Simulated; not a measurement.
# Ni2SnMg, a composed functional: a self-consistent calculation at fixed positions

Program: an electronic-structure code (development build), plane waves with its own PAW datasets. The cell is a crystal's, with a point defect. It was generated, and needn't be a real material.

## Input

Lengths are in Å, energies in eV and positions fractional. Keys for the starting density, mixing and convergence are left out.

```yaml
crystal:
  lattice:
    - [-0.11653, 3.068079, 3.085242]
    - [2.970345, -0.069567, 3.038279]
    - [3.067672, 3.118442, -0.166893]
  atoms:
    - { symbol: Ni, position: [0.46209, 0.494601, 0.536136] }
    - { symbol: Sn, position: [0.988855, 0.002461, 0.009241] }
    - { symbol: Mg, position: [0.249959, 0.249486, 0.244983] }
    - { symbol: Ni, position: [0.744392, 0.762348, 0.785046] }
kpoints:
  mp_grid: { grid: [3, 4, 3], shift: [0, 0, 0] }
magnetization:
  spin_polarized: false
scf:
  occupations: { method: fermi_dirac, width: 0.0726 }
hamiltonian:
  pseudopotentials: { kind: paw }
  xc: { exchange: pbesol, correlation: pbesol, exx: { coeff: 0.256 } }
basis:
  ecutwfc: 420
```

## Result

The hybrid ran on the mesh above. Its free energy and density were then corrected to a 5×5×5 mesh, by adding the change that a PBEsol run showed between the two meshes.

- Free energy: -19517.0091 eV per cell, -4879.2523 eV per atom (its zero depends on the PAW datasets)
- Valence electrons: 60
- k-points at the start of the run: 19
- Spin: not polarised

Electrons near each atom are the smooth valence density's integral over a sphere (radii in Å: Ni 1.38, Sn 1.40, Mg 1.40). The spheres may overlap, only waves up to 11 Å⁻¹ are summed, and the values aren't ionic charges.

| Atom | Electrons |
|---|---|
| Ni 1 | 17.57 |
| Sn 2 | 12.44 |
| Mg 3 | 9.29 |
| Ni 4 | 17.71 |

Long-wave Fourier components of the smooth valence density, as its integral over the cell times exp(-iG·r), in electrons:

| h k l | d, Å | Re | Im |
|---|---|---|---|
| 0 0 1 | 3.718 | -1.49 | 9.67 |
| 1 0 0 | 3.641 | -5.55 | 4.30 |
| 0 1 0 | 3.566 | -4.26 | 6.43 |
| 1 1 1 | 3.462 | -9.56 | -7.25 |
| 1 1 0 | 3.138 | 0.72 | 4.84 |
| 1 0 1 | 3.126 | 1.47 | 2.62 |
| 0 1 1 | 3.072 | 1.49 | 0.55 |
| 1 0 -1 | 2.275 | 33.9 | 8.76 |
| 0 1 -1 | 2.259 | 34.8 | 4.72 |
| 1 -1 0 | 2.200 | 34.3 | 4.06 |
| 1 1 2 | 2.182 | 32.9 | -7.25 |
| 2 1 1 | 2.173 | 33.5 | 1.20 |
| 1 2 1 | 2.123 | 32.9 | -2.70 |
| 1 1 -1 | 1.945 | -6.04 | 0.10 |

This state isn't known to be the ground state.
